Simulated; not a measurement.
# S4N4C4Ca2, r2SCAN: a self-consistent calculation at fixed positions

Program: an electronic-structure code (development build), plane waves with its own PAW datasets. The cell is a known structure type with other elements put in, at an estimated volume, with no exact symmetry. It was generated, and needn't be a real material.

## Input

Lengths are in Å, energies in eV and positions fractional. Keys for the starting density, mixing and convergence are left out.

```yaml
crystal:
  lattice:
    - [4.99009635, 3.37315637, 0.00738661]
    - [4.91696264, -3.26367186, 0.0022245]
    - [0.10818105, -0.00504241, -8.03893476]
  atoms:
    - { symbol: S, position: [0.74126, 0.853727, 0.325375] }
    - { symbol: S, position: [0.149634, 0.26155, 0.177622] }
    - { symbol: S, position: [0.262623, 0.146491, 0.666762] }
    - { symbol: S, position: [0.852219, 0.742367, 0.823265] }
    - { symbol: "N", position: [0.766534, 0.351452, 0.551807] }
    - { symbol: "N", position: [0.664351, 0.2336, 0.948067] }
    - { symbol: "N", position: [0.232705, 0.659317, 0.447772] }
    - { symbol: "N", position: [0.342818, 0.765422, 0.051646] }
    - { symbol: C, position: [0.9688, 0.258879, 0.608096] }
    - { symbol: C, position: [0.745072, 0.022801, 0.894803] }
    - { symbol: C, position: [0.020233, 0.75367, 0.39592] }
    - { symbol: C, position: [0.250233, 0.981768, 0.103536] }
    - { symbol: Ca, position: [0.592459, 0.414665, 0.254487] }
    - { symbol: Ca, position: [0.411313, 0.599472, 0.749223] }
kpoints:
  mp_grid: { grid: [3, 4, 3], shift: [0.5, 0.5, 0.0] }
magnetization:
  spin_polarized: false
scf:
  occupations: { method: fermi_dirac }
  lower_state_search: "off"
hamiltonian:
  pseudopotentials: { kind: paw }
  xc: r2scan
basis:
  ecutwfc: 500
```

## Result

- Free energy: -9818.6104 eV per cell, -701.3293 eV per atom (its zero depends on the PAW datasets)
- Energy extrapolated to zero smearing: -9818.6104 eV per cell
- Valence electrons: 80
- k-points at the start of the run: 18
- Spin: not polarised

Electrons near each atom are the smooth valence density's integral over a sphere (radii in Å: S 1.32, N 1.02, C 1.06, Ca 1.40). The spheres may overlap, only waves up to 11 Å⁻¹ are summed, and the values aren't ionic charges.

| Atom | Electrons |
|---|---|
| S 1 | 5.61 |
| S 2 | 5.63 |
| S 3 | 5.52 |
| S 4 | 5.65 |
| N 5 | 5.24 |
| N 6 | 5.21 |
| N 7 | 5.15 |
| N 8 | 5.16 |
| C 9 | 4.54 |
| C 10 | 4.61 |
| C 11 | 4.47 |
| C 12 | 4.50 |
| Ca 13 | 8.26 |
| Ca 14 | 8.26 |

Long-wave Fourier components of the smooth valence density, as the integral over the cell of the density times exp(-iG·r), in electrons:

| h k l | d, Å | Re | Im |
|---|---|---|---|
| 0 0 1 | 8.039 | -0.59 | -0.03 |
| 1 0 0 | 5.570 | -5.83 | 0.44 |
| 0 1 0 | 5.457 | -5.85 | 0.69 |
| 1 1 0 | 4.952 | 15.4 | -0.97 |
| 1 0 1 | 4.591 | -7.37 | -0.10 |
| 1 0 -1 | 4.566 | -6.99 | 0.16 |
| 0 1 1 | 4.532 | 7.21 | 0.18 |
| 0 1 -1 | 4.498 | 8.11 | -0.21 |
| 1 1 1 | 4.240 | 0.37 | 0.20 |
| 1 1 -1 | 4.193 | -0.15 | 0.09 |
| 0 0 2 | 4.019 | -6.26 | 0.17 |
| 1 -1 0 | 3.318 | -0.18 | -0.03 |
| 1 0 2 | 3.268 | -5.53 | -0.39 |
| 1 0 -2 | 3.251 | 18.5 | -0.15 |

This state isn't known to be the ground state.
